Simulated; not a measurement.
# Pt6Lu2, PBEsol: a self-consistent calculation at fixed positions

Program: an electronic-structure code (development build), plane waves with its own PAW datasets. The cell is strained, with displaced atoms. It was generated, and needn't be a real material.

## Input

Lengths are in Å, energies in eV and positions fractional. Keys for the starting density, mixing and convergence are left out.

```yaml
crystal:
  lattice:
    - [4.031325, 0.004691, -4.180132]
    - [-0.09212, 4.125183, -0.096811]
    - [3.848645, -0.188931, 3.997453]
  atoms:
    - { symbol: Pt, position: [0.258401, 0.498975, 0.781293] }
    - { symbol: Pt, position: [0.70334, 0.539713, 0.273431] }
    - { symbol: Pt, position: [0.977012, 0.970704, 0.537948] }
    - { symbol: Pt, position: [0.512715, 0.998706, 0.946528] }
    - { symbol: Pt, position: [0.273316, 0.589559, 0.23147] }
    - { symbol: Pt, position: [0.728162, 0.433574, 0.744808] }
    - { symbol: Lu, position: [0.995086, 0.004431, 0.998814] }
    - { symbol: Lu, position: [0.486463, 0.007566, 0.501345] }
kpoints:
  mp_grid: { grid: [3, 5, 3], shift: [0.5, 0.0, 0.0] }
magnetization:
  spin_polarized: false
scf:
  occupations: { method: gaussian, width: 0.1097 }
  lower_state_search: "off"
hamiltonian:
  pseudopotentials: { kind: paw }
  xc: pbesol
basis:
  ecutwfc: 420
```

## Result

- Free energy: -103530.8224 eV per cell, -12941.3528 eV per atom (its zero depends on the PAW datasets)
- Energy extrapolated to zero smearing: -103530.8056 eV per cell
- Valence electrons: 158
- k-points at the start of the run: 23
- Spin: not polarised

Electrons near each atom are the smooth valence density's integral over a sphere (radii in Å: Pt 1.40, Lu 1.40). The spheres may overlap, only waves up to 11 Å⁻¹ are summed, and the values aren't ionic charges.

| Atom | Electrons |
|---|---|
| Pt 1 | 17.19 |
| Pt 2 | 17.16 |
| Pt 3 | 17.10 |
| Pt 4 | 17.30 |
| Pt 5 | 17.27 |
| Pt 6 | 17.27 |
| Lu 7 | 23.22 |
| Lu 8 | 23.58 |

Long-wave Fourier components of the smooth valence density, as its integral over the cell times exp(-iG·r), in electrons:

| h k l | d, Å | Re | Im |
|---|---|---|---|
| 1 0 0 | 5.803 | -9.78 | 1.67 |
| 0 0 1 | 5.536 | 1.53 | 9.03 |
| 0 1 0 | 4.118 | 16.4 | 6.13 |
| 1 0 -1 | 4.082 | 15.8 | -7.10 |
| 1 0 1 | 3.934 | 12.9 | -3.03 |
| 0 1 -1 | 3.414 | -15.5 | -7.24 |
| 1 -1 0 | 3.359 | -1.21 | 0.40 |
| 1 1 0 | 3.358 | 14.5 | 3.00 |
| 0 1 1 | 3.204 | 11.7 | 4.57 |
| 1 1 -1 | 2.972 | 19.9 | 5.43 |
| 1 -1 1 | 2.914 | 12.7 | 4.86 |
| 2 0 0 | 2.902 | 14.6 | 0.64 |
| 1 -1 -1 | 2.831 | 12.2 | 13.4 |
| 1 1 1 | 2.780 | 10.0 | 0.57 |

This state isn't known to be the ground state.
